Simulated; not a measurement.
# K2H4Mg, r2SCAN: a self-consistent calculation at fixed positions

Program: an electronic-structure code (development build), plane waves with its own PAW datasets. The cell is a known structure type with other elements put in, at an estimated volume. It was generated, and needn't be a real material.

## Input

Lengths are in Å, energies in eV and positions fractional. Keys for the starting density, mixing and convergence are left out.

```yaml
crystal:
  lattice:
    - [0.0, 4.093794, 0.0]
    - [4.093794, 0.0, 0.0]
    - [2.046897, 2.046897, -6.987969]
  atoms:
    - { symbol: K, position: [0.358, 0.358, 0.284] }
    - { symbol: K, position: [0.642, 0.642, 0.716] }
    - { symbol: H, position: [0.5, 0.0, 0.0] }
    - { symbol: H, position: [0.0, 0.5, 0.0] }
    - { symbol: Mg, position: [0.0, 0.0, 0.0] }
    - { symbol: H, position: [0.137, 0.137, 0.726] }
    - { symbol: H, position: [0.863, 0.863, 0.274] }
kpoints:
  mp_grid: { grid: [5, 5, 3], shift: [0.0, 0.0, 0.0] }
magnetization:
  spin_polarized: false
scf:
  occupations: { method: fermi_dirac }
  lower_state_search: "off"
hamiltonian:
  pseudopotentials: { kind: paw }
  xc: r2scan
basis:
  ecutwfc: 500
```

## Result

- Free energy: -5077.5222 eV per cell, -725.3603 eV per atom (its zero depends on the PAW datasets)
- Energy extrapolated to zero smearing: -5077.5222 eV per cell
- Valence electrons: 32
- k-points at the start of the run: 24
- Spin: not polarised

Electrons near each atom are the smooth valence density's integral over a sphere (radii in Å: K 1.40, H 0.66, Mg 1.40). The spheres may overlap, only waves up to 11 Å⁻¹ are summed, and the values aren't ionic charges.

| Atom | Electrons |
|---|---|
| K 1 | 7.83 |
| K 2 | 7.83 |
| H 3 | 0.66 |
| H 4 | 0.66 |
| Mg 5 | 9.00 |
| H 6 | 0.65 |
| H 7 | 0.65 |

Long-wave Fourier components of the smooth valence density, as its integral over the cell times exp(-iG·r), in electrons:

| h k l | d, Å | Re | Im |
|---|---|---|---|
| 0 0 1 | 6.988 | 7.63 | 0.00 |
| 0 1 0 | 3.929 | 1.38 | 0.00 |
| 0 1 1 | 3.929 | 1.38 | 0.00 |
| 1 0 0 | 3.929 | 1.38 | 0.00 |
| 1 0 1 | 3.929 | 1.38 | 0.00 |
| 0 0 2 | 3.494 | -2.93 | 0.00 |
| 0 1 2 | 3.075 | 14.9 | 0.00 |
| 0 1 -1 | 3.075 | 14.9 | 0.00 |
| 1 0 2 | 3.075 | 14.9 | 0.00 |
| 1 0 -1 | 3.075 | 14.9 | 0.00 |
| 1 1 1 | 2.895 | 16.8 | 0.00 |
| 1 -1 0 | 2.895 | 16.8 | 0.00 |
| 1 1 0 | 2.674 | 3.03 | 0.00 |
| 1 1 2 | 2.674 | 3.03 | 0.00 |

This state isn't known to be the ground state.
